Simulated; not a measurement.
# CY2, a composed functional: a self-consistent calculation at fixed positions

Program: an electronic-structure code (development build), plane waves with its own PAW datasets. The cell is disordered. It was generated, and needn't be a real material.

## Input

Lengths are in Å, energies in eV and positions fractional. Keys for the starting density, mixing and convergence are left out.

```yaml
crystal:
  lattice:
    - [3.739689, -0.021946, 0.714436]
    - [0.362485, 3.951969, 0.18877]
    - [-0.217793, -0.540751, 4.786762]
  atoms:
    - { symbol: C, position: [0.465043, 0.759611, 0.295424] }
    - { symbol: "Y", position: [0.036842, 0.764592, 0.945309] }
    - { symbol: "Y", position: [0.662342, 0.263951, 0.55572] }
kpoints:
  mp_grid: { grid: [5, 5, 4], shift: [0.0, 0.0, 0.0] }
magnetization:
  spin_polarized: false
scf:
  occupations: { method: fermi_dirac }
  lower_state_search: "off"
hamiltonian:
  pseudopotentials: { kind: paw }
  xc: { exchange: r2scan, correlation: pbe }
basis:
  ecutwfc: 500
```

## Result

- Free energy: -7968.9808 eV per cell, -2656.3269 eV per atom (its zero depends on the PAW datasets)
- Energy extrapolated to zero smearing: -7968.9602 eV per cell
- Valence electrons: 26
- k-points at the start of the run: 51
- Spin: not polarised

Electrons near each atom are the smooth valence density's integral over a sphere (radii in Å: C 1.06, Y 1.40). The spheres may overlap, only waves up to 11 Å⁻¹ are summed, and the values aren't ionic charges.

| Atom | Electrons |
|---|---|
| C 1 | 3.46 |
| Y 2 | 8.89 |
| Y 3 | 8.88 |

Long-wave Fourier components of the smooth valence density, as its integral over the cell times exp(-iG·r), in electrons:

| h k l | d, Å | Re | Im |
|---|---|---|---|
| 0 0 1 | 4.756 | -0.91 | 2.01 |
| 0 1 0 | 3.942 | 0.19 | 2.97 |
| 1 0 0 | 3.748 | 0.05 | 3.24 |
| 1 0 1 | 3.185 | 7.00 | -2.08 |
| 0 1 -1 | 3.167 | -1.83 | 9.78 |
| 0 1 1 | 2.919 | 3.29 | 8.61 |
| 1 1 0 | 2.869 | 6.22 | 4.58 |
| 1 0 -1 | 2.750 | 8.61 | -7.63 |
| 1 -1 0 | 2.586 | -4.54 | -5.00 |
| 1 1 1 | 2.518 | -5.92 | 3.88 |
| 1 -1 1 | 2.439 | 6.26 | -2.82 |
| 1 1 -1 | 2.400 | 1.07 | 0.96 |
| 0 0 2 | 2.378 | 4.58 | 0.82 |
| 1 0 2 | 2.160 | 4.61 | 4.55 |

This state isn't known to be the ground state.
